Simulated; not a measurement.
# Pr4Ni8Si8, a composed functional: a self-consistent calculation at fixed positions

Program: an electronic-structure code (development build), plane waves with its own PAW datasets. The cell is strained, with displaced atoms. It was generated, and needn't be a real material.

## Input

Lengths are in Å, energies in eV and positions fractional. Keys for the starting density, mixing and convergence are left out.

```yaml
crystal:
  lattice:
    - [-2.045573, 5.861278, 4.80654]
    - [6.095382, -1.901787, 4.723631]
    - [2.045017, 1.90123, -4.740538]
  atoms:
    - { symbol: Pr, position: [0.000564, 0.997989, 0.002111] }
    - { symbol: Pr, position: [0.996074, 0.504478, 0.506305] }
    - { symbol: Pr, position: [0.505246, 0.000568, 0.513144] }
    - { symbol: Pr, position: [0.504477, 0.501116, 0.000454] }
    - { symbol: Ni, position: [0.382687, 0.130666, 0.007019] }
    - { symbol: Ni, position: [0.378628, 0.621666, 0.503542] }
    - { symbol: Ni, position: [0.874621, 0.122557, 0.499562] }
    - { symbol: Ni, position: [0.87803, 0.624726, 0.001717] }
    - { symbol: Ni, position: [0.129186, 0.378214, 0.007513] }
    - { symbol: Ni, position: [0.123618, 0.880791, 0.506656] }
    - { symbol: Ni, position: [0.624033, 0.368871, 0.505987] }
    - { symbol: Ni, position: [0.625542, 0.876879, 0.991948] }
    - { symbol: Si, position: [0.182387, 0.1867, 0.626462] }
    - { symbol: Si, position: [0.172776, 0.687433, 0.130155] }
    - { symbol: Si, position: [0.684494, 0.186242, 0.11958] }
    - { symbol: Si, position: [0.68549, 0.683074, 0.619141] }
    - { symbol: Si, position: [0.311177, 0.311216, 0.369858] }
    - { symbol: Si, position: [0.314295, 0.813311, 0.87111] }
    - { symbol: Si, position: [0.812494, 0.314249, 0.872597] }
    - { symbol: Si, position: [0.805124, 0.811565, 0.356049] }
kpoints:
  mp_grid: { grid: [3, 3, 4], shift: [0.0, 0.5, 0.5] }
magnetization:
  spin_polarized: false
scf:
  occupations: { method: fermi_dirac }
  lower_state_search: "off"
hamiltonian:
  pseudopotentials: { kind: paw }
  xc: { exchange: { b88: 0.32, slater: 0.68 }, correlation: pbe }
basis:
  ecutwfc: 420
```

## Result

- Free energy: -78190.9676 eV per cell, -3909.5484 eV per atom (its zero depends on the PAW datasets)
- Energy extrapolated to zero smearing: -78190.1473 eV per cell
- Valence electrons: 228
- k-points at the start of the run: 18
- Spin: not polarised

Electrons near each atom are the smooth valence density's integral over a sphere (radii in Å: Pr 1.40, Ni 1.38, Si 1.40). The spheres may overlap, only waves up to 11 Å⁻¹ are summed, and the values aren't ionic charges.

| Atom | Electrons |
|---|---|
| Pr 1 | 10.48 |
| Pr 2 | 10.49 |
| Pr 3 | 10.49 |
| Pr 4 | 10.49 |
| Ni 5 | 18.03 |
| Ni 6 | 18.00 |
| Ni 7 | 18.01 |
| Ni 8 | 18.12 |
| Ni 9 | 18.02 |
| Ni 10 | 18.03 |
| Ni 11 | 18.04 |
| Ni 12 | 18.07 |
| Si 13 | 3.74 |
| Si 14 | 3.80 |
| Si 15 | 3.80 |
| Si 16 | 3.74 |
| Si 17 | 3.78 |
| Si 18 | 3.68 |
| Si 19 | 3.79 |
| Si 20 | 3.79 |

Long-wave Fourier components of the smooth valence density, as its integral over the cell times exp(-iG·r), in electrons:

| h k l | d, Å | Re | Im |
|---|---|---|---|
| 0 1 0 | 7.472 | 0.23 | -0.84 |
| 1 0 0 | 7.228 | -0.76 | 1.54 |
| 1 -1 0 | 5.618 | 0.58 | -0.76 |
| 1 0 -1 | 5.010 | 0.85 | 1.27 |
| 0 1 -1 | 4.869 | 0.33 | -0.29 |
| 1 1 0 | 4.856 | -0.20 | 3.18 |
| 0 0 1 | 4.816 | 0.18 | 1.50 |
| 1 1 -1 | 4.752 | -92.3 | 0.32 |
| 1 -1 -1 | 3.747 | 17.9 | 0.94 |
| 0 2 0 | 3.736 | 20.2 | -0.54 |
| 2 0 -1 | 3.655 | -1.34 | -1.11 |
| 2 0 0 | 3.614 | 21.2 | -1.13 |
| 0 2 -1 | 3.602 | 0.56 | -0.17 |
| 1 -1 1 | 3.572 | 17.2 | -1.55 |

This state isn't known to be the ground state.
